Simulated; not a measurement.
# F6KAgCs2, PBE: a self-consistent calculation at fixed positions

Program: an electronic-structure code (development build), plane waves with its own PAW datasets. The cell matches entry 1509285 of the Crystallography Open Database, at 0.992 times its volume per atom.

## Input

Lengths are in Å, energies in eV and positions fractional. Keys for the starting density, mixing and convergence are left out.

```yaml
crystal:
  lattice:
    - [0.0, 4.575013, 4.575013]
    - [4.575013, 0.0, 4.575013]
    - [4.575013, 4.575013, 0.0]
  atoms:
    - { symbol: F, position: [0.77, 0.23, 0.23] }
    - { symbol: F, position: [0.23, 0.77, 0.23] }
    - { symbol: F, position: [0.23, 0.77, 0.77] }
    - { symbol: F, position: [0.77, 0.23, 0.77] }
    - { symbol: F, position: [0.23, 0.23, 0.77] }
    - { symbol: F, position: [0.77, 0.77, 0.23] }
    - { symbol: K, position: [0.5, 0.5, 0.5] }
    - { symbol: Ag, position: [0.0, 0.0, 0.0] }
    - { symbol: Cs, position: [0.25, 0.25, 0.25] }
    - { symbol: Cs, position: [0.75, 0.75, 0.75] }
kpoints:
  mp_grid: { grid: [4, 4, 4], shift: [0.0, 0.0, 0.0] }
magnetization:
  spin_polarized: false
scf:
  occupations: { method: fermi_dirac }
  lower_state_search: "off"
hamiltonian:
  pseudopotentials: { kind: paw }
  xc: pbe
basis:
  ecutwfc: 420
```

## Result

- Free energy: -25324.5470 eV per cell, -2532.4547 eV per atom (its zero depends on the PAW datasets)
- Energy extrapolated to zero smearing: -25324.4175 eV per cell
- Valence electrons: 88
- k-points at the start of the run: 8
- Spin: not polarised

Electrons near each atom are the smooth valence density's integral over a sphere (radii in Å: F 0.96, K 1.40, Ag 1.40, Cs 1.40). The spheres may overlap, only waves up to 11 Å⁻¹ are summed, and the values aren't ionic charges.

| Atom | Electrons |
|---|---|
| F 1 | 6.65 |
| F 2 | 6.65 |
| F 3 | 6.65 |
| F 4 | 6.65 |
| F 5 | 6.65 |
| F 6 | 6.65 |
| K 7 | 7.95 |
| Ag 8 | 18.08 |
| Cs 9 | 6.69 |
| Cs 10 | 6.69 |

Long-wave Fourier components of the smooth valence density, as its integral over the cell times exp(-iG·r), in electrons:

| h k l | d, Å | Re | Im |
|---|---|---|---|
| 0 0 1 | 5.283 | 13.9 | 0.00 |
| 0 1 0 | 5.283 | 13.9 | 0.00 |
| 1 0 0 | 5.283 | 13.9 | 0.00 |
| 1 1 1 | 5.283 | 13.9 | 0.00 |
| 0 1 1 | 4.575 | 24.6 | 0.00 |
| 1 0 1 | 4.575 | 24.6 | 0.00 |
| 1 1 0 | 4.575 | 24.6 | 0.00 |
| 0 1 -1 | 3.235 | 14.6 | 0.00 |
| 1 0 -1 | 3.235 | 14.6 | 0.00 |
| 1 1 2 | 3.235 | 14.6 | 0.00 |
| 1 2 1 | 3.235 | 14.6 | 0.00 |
| 1 -1 0 | 3.235 | 14.6 | 0.00 |
| 2 1 1 | 3.235 | 14.6 | 0.00 |
| 0 1 2 | 2.759 | 5.76 | 0.00 |

This state isn't known to be the ground state.
